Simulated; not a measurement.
# GaH3Ge3Ca3Ni2, a composed functional: a self-consistent calculation at fixed positions

Program: an electronic-structure code (development build), plane waves with its own PAW datasets. The cell is a stack of two films. It was generated, and needn't be a real material.

## Input

Lengths are in Å, energies in eV and positions fractional. Keys for the starting density, mixing and convergence are left out.

```yaml
crystal:
  lattice:
    - [4.307331, 0.033437, -0.034929]
    - [0.030972, 3.989449, 0.042341]
    - [-0.090198, 0.118038, 11.375186]
  atoms:
    - { symbol: Ga, position: [0.460802, 0.365575, 0.072753] }
    - { symbol: H, position: [0.843246, 0.385966, 0.070875] }
    - { symbol: Ge, position: [0.274105, 0.352094, 0.295003] }
    - { symbol: Ca, position: [0.90127, 0.834608, 0.173794] }
    - { symbol: Ca, position: [0.408028, 0.416997, 0.622035] }
    - { symbol: Ca, position: [0.883441, 0.913378, 0.447287] }
    - { symbol: Ni, position: [0.896425, 0.431773, 0.840528] }
    - { symbol: Ni, position: [0.408395, 0.951241, 0.840052] }
    - { symbol: Ge, position: [0.405638, 0.420996, 0.930171] }
    - { symbol: Ge, position: [0.892288, 0.933946, 0.749143] }
    - { symbol: H, position: [0.931601, 0.448917, 0.543052] }
    - { symbol: H, position: [0.381501, 0.919593, 0.541281] }
kpoints:
  mp_grid: { grid: [4, 5, 2], shift: [0.0, 0.0, 0.0] }
magnetization:
  spin_polarized: false
scf:
  occupations: { method: fermi_dirac }
  lower_state_search: "off"
hamiltonian:
  pseudopotentials: { kind: paw }
  xc:
    exchange: { pbe: { weight: 1.0, kappa: 0.98, mu: 0.16 } }
    correlation: pbe
basis:
  ecutwfc: 420
```

## Result

- Free energy: -33638.6369 eV per cell, -2803.2197 eV per atom (its zero depends on the PAW datasets)
- Energy extrapolated to zero smearing: -33638.5763 eV per cell
- Valence electrons: 124
- k-points at the start of the run: 22
- Spin: not polarised

Electrons near each atom are the smooth valence density's integral over a sphere (radii in Å: Ga 1.40, H 0.66, Ge 1.40, Ca 1.40, Ni 1.38). The spheres may overlap, only waves up to 11 Å⁻¹ are summed, and the values aren't ionic charges.

| Atom | Electrons |
|---|---|
| Ga 1 | 14.06 |
| H 2 | 0.67 |
| Ge 3 | 12.79 |
| Ca 4 | 8.52 |
| Ca 5 | 8.51 |
| Ca 6 | 8.48 |
| Ni 7 | 17.86 |
| Ni 8 | 17.90 |
| Ge 9 | 15.08 |
| Ge 10 | 13.22 |
| H 11 | 0.65 |
| H 12 | 0.65 |

Long-wave Fourier components of the smooth valence density, as its integral over the cell times exp(-iG·r), in electrons:

| h k l | d, Å | Re | Im |
|---|---|---|---|
| 0 0 1 | 11.372 | 26.2 | 25.6 |
| 0 0 2 | 5.686 | -17.7 | 25.4 |
| 1 0 0 | 4.306 | -7.60 | -6.81 |
| 1 0 -1 | 4.049 | -6.37 | -2.74 |
| 1 0 1 | 4.006 | -24.1 | -3.86 |
| 0 1 0 | 3.988 | -9.79 | -13.6 |
| 0 0 3 | 3.791 | -23.3 | 1.65 |
| 0 1 1 | 3.789 | -17.1 | -1.73 |
| 0 1 -1 | 3.739 | -8.47 | -16.0 |
| 1 0 -2 | 3.460 | -21.7 | -4.93 |
| 1 0 2 | 3.406 | -12.1 | 0.80 |
| 0 1 2 | 3.298 | -9.33 | -3.07 |
| 0 1 -2 | 3.233 | -15.2 | -6.42 |
| 1 1 0 | 2.950 | -5.71 | 23.1 |

This state isn't known to be the ground state.
